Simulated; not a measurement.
# In4Zr2S8, a composed functional: a self-consistent calculation at fixed positions

Program: an electronic-structure code (development build), plane waves with its own PAW datasets. The cell is a known structure type with other elements put in, at an estimated volume. It was generated, and needn't be a real material.

## Input

Lengths are in Å, energies in eV and positions fractional. Keys for the starting density, mixing and convergence are left out.

```yaml
crystal:
  lattice:
    - [0.0, 5.399058, 5.399058]
    - [5.399058, 0.0, 5.399058]
    - [5.399058, 5.399058, 0.0]
  atoms:
    - { symbol: In, position: [0.625, 0.625, 0.625] }
    - { symbol: In, position: [0.125, 0.625, 0.625] }
    - { symbol: In, position: [0.625, 0.625, 0.125] }
    - { symbol: In, position: [0.625, 0.125, 0.625] }
    - { symbol: Zr, position: [0.0, 0.0, 0.0] }
    - { symbol: Zr, position: [0.25, 0.25, 0.25] }
    - { symbol: S, position: [0.384, 0.384, 0.384] }
    - { symbol: S, position: [0.402, 0.866, 0.866] }
    - { symbol: S, position: [0.384, 0.384, 0.848] }
    - { symbol: S, position: [0.866, 0.402, 0.866] }
    - { symbol: S, position: [0.848, 0.384, 0.384] }
    - { symbol: S, position: [0.866, 0.866, 0.866] }
    - { symbol: S, position: [0.384, 0.848, 0.384] }
    - { symbol: S, position: [0.866, 0.866, 0.402] }
kpoints:
  mp_grid: { grid: [3, 3, 3], shift: [0.0, 0.0, 0.0] }
magnetization:
  spin_polarized: false
scf:
  occupations: { method: gaussian, width: 0.023 }
  lower_state_search: "off"
hamiltonian:
  pseudopotentials: { kind: paw }
  xc:
    exchange: { pbe: { weight: 1.0, kappa: 0.72, mu: 0.1334 } }
    correlation: pbesol
basis:
  ecutwfc: 420
```

## Result

- Free energy: -37507.1284 eV per cell, -2679.0806 eV per atom (its zero depends on the PAW datasets)
- Energy extrapolated to zero smearing: -37507.1260 eV per cell
- Valence electrons: 124
- k-points at the start of the run: 4
- Spin: not polarised

Electrons near each atom are the smooth valence density's integral over a sphere (radii in Å: In 1.40, Zr 1.40, S 1.32). The spheres may overlap, only waves up to 11 Å⁻¹ are summed, and the values aren't ionic charges.

| Atom | Electrons |
|---|---|
| In 1 | 11.54 |
| In 2 | 11.54 |
| In 3 | 11.54 |
| In 4 | 11.54 |
| Zr 5 | 10.04 |
| Zr 6 | 10.04 |
| S 7 | 5.41 |
| S 8 | 5.41 |
| S 9 | 5.41 |
| S 10 | 5.41 |
| S 11 | 5.41 |
| S 12 | 5.41 |
| S 13 | 5.41 |
| S 14 | 5.41 |

Long-wave Fourier components of the smooth valence density, as its integral over the cell times exp(-iG·r), in electrons:

| h k l | d, Å | Re | Im |
|---|---|---|---|
| 0 0 1 | 6.234 | -8.29 | 8.29 |
| 0 1 0 | 6.234 | -8.29 | 8.29 |
| 1 0 0 | 6.234 | -8.29 | 8.29 |
| 1 1 1 | 6.234 | -8.29 | -8.29 |
| 0 1 -1 | 3.818 | 15.1 | 0.00 |
| 1 0 -1 | 3.818 | 15.1 | 0.00 |
| 1 1 2 | 3.818 | 15.1 | 0.00 |
| 1 -1 0 | 3.818 | 15.1 | 0.00 |
| 1 2 1 | 3.818 | 15.1 | 0.00 |
| 2 1 1 | 3.818 | 15.1 | 0.00 |
| 0 1 2 | 3.256 | 17.3 | 17.3 |
| 0 2 1 | 3.256 | 17.3 | 17.3 |
| 1 0 2 | 3.256 | 17.3 | 17.3 |
| 1 1 -1 | 3.256 | 17.3 | -17.3 |

This state isn't known to be the ground state.
